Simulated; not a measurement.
# Hg3Ca, r2SCAN: a self-consistent calculation at fixed positions

Program: an electronic-structure code (development build), plane waves with its own PAW datasets. The cell is a known structure type with other elements put in, at an estimated volume. It was generated, and needn't be a real material.

## Input

Lengths are in Å, energies in eV and positions fractional. Keys for the starting density, mixing and convergence are left out.

```yaml
crystal:
  lattice:
    - [4.628047, 0.0, 0.0]
    - [0.0, 4.628047, 0.0]
    - [0.0, 0.0, 4.628047]
  atoms:
    - { symbol: Hg, position: [0.0, 0.5, 0.5] }
    - { symbol: Hg, position: [0.5, 0.0, 0.5] }
    - { symbol: Hg, position: [0.5, 0.5, 0.0] }
    - { symbol: Ca, position: [0.0, 0.0, 0.0] }
kpoints:
  mp_grid: { grid: [4, 4, 4], shift: [0.0, 0.0, 0.0] }
magnetization:
  spin_polarized: false
scf:
  occupations: { method: fermi_dirac }
  lower_state_search: "off"
hamiltonian:
  pseudopotentials: { kind: paw }
  xc: r2scan
basis:
  ecutwfc: 500
```

## Result

- Free energy: -43306.6798 eV per cell, -10826.6699 eV per atom (its zero depends on the PAW datasets)
- Energy extrapolated to zero smearing: -43306.6482 eV per cell
- Valence electrons: 70
- k-points at the start of the run: 10
- Spin: not polarised

Electrons near each atom are the smooth valence density's integral over a sphere (radii in Å: Hg 1.40, Ca 1.40). The spheres may overlap, only waves up to 11 Å⁻¹ are summed, and the values aren't ionic charges.

| Atom | Electrons |
|---|---|
| Hg 1 | 18.60 |
| Hg 2 | 18.60 |
| Hg 3 | 18.60 |
| Ca 4 | 8.39 |

Long-wave Fourier components of the smooth valence density, as its integral over the cell times exp(-iG·r), in electrons:

| h k l | d, Å | Re | Im |
|---|---|---|---|
| 0 0 1 | 4.628 | -8.82 | 0.00 |
| 0 1 0 | 4.628 | -8.82 | 0.00 |
| 1 0 0 | 4.628 | -8.82 | 0.00 |
| 0 1 1 | 3.272 | -7.50 | 0.00 |
| 0 1 -1 | 3.272 | -7.50 | 0.00 |
| 1 0 1 | 3.272 | -7.50 | 0.00 |
| 1 0 -1 | 3.272 | -7.50 | 0.00 |
| 1 1 0 | 3.272 | -7.50 | 0.00 |
| 1 -1 0 | 3.272 | -7.50 | 0.00 |
| 1 1 1 | 2.672 | 38.7 | 0.00 |
| 1 1 -1 | 2.672 | 38.7 | 0.00 |
| 1 -1 1 | 2.672 | 38.7 | 0.00 |
| 1 -1 -1 | 2.672 | 38.7 | 0.00 |
| 0 0 2 | 2.314 | 33.1 | 0.00 |

This state isn't known to be the ground state.
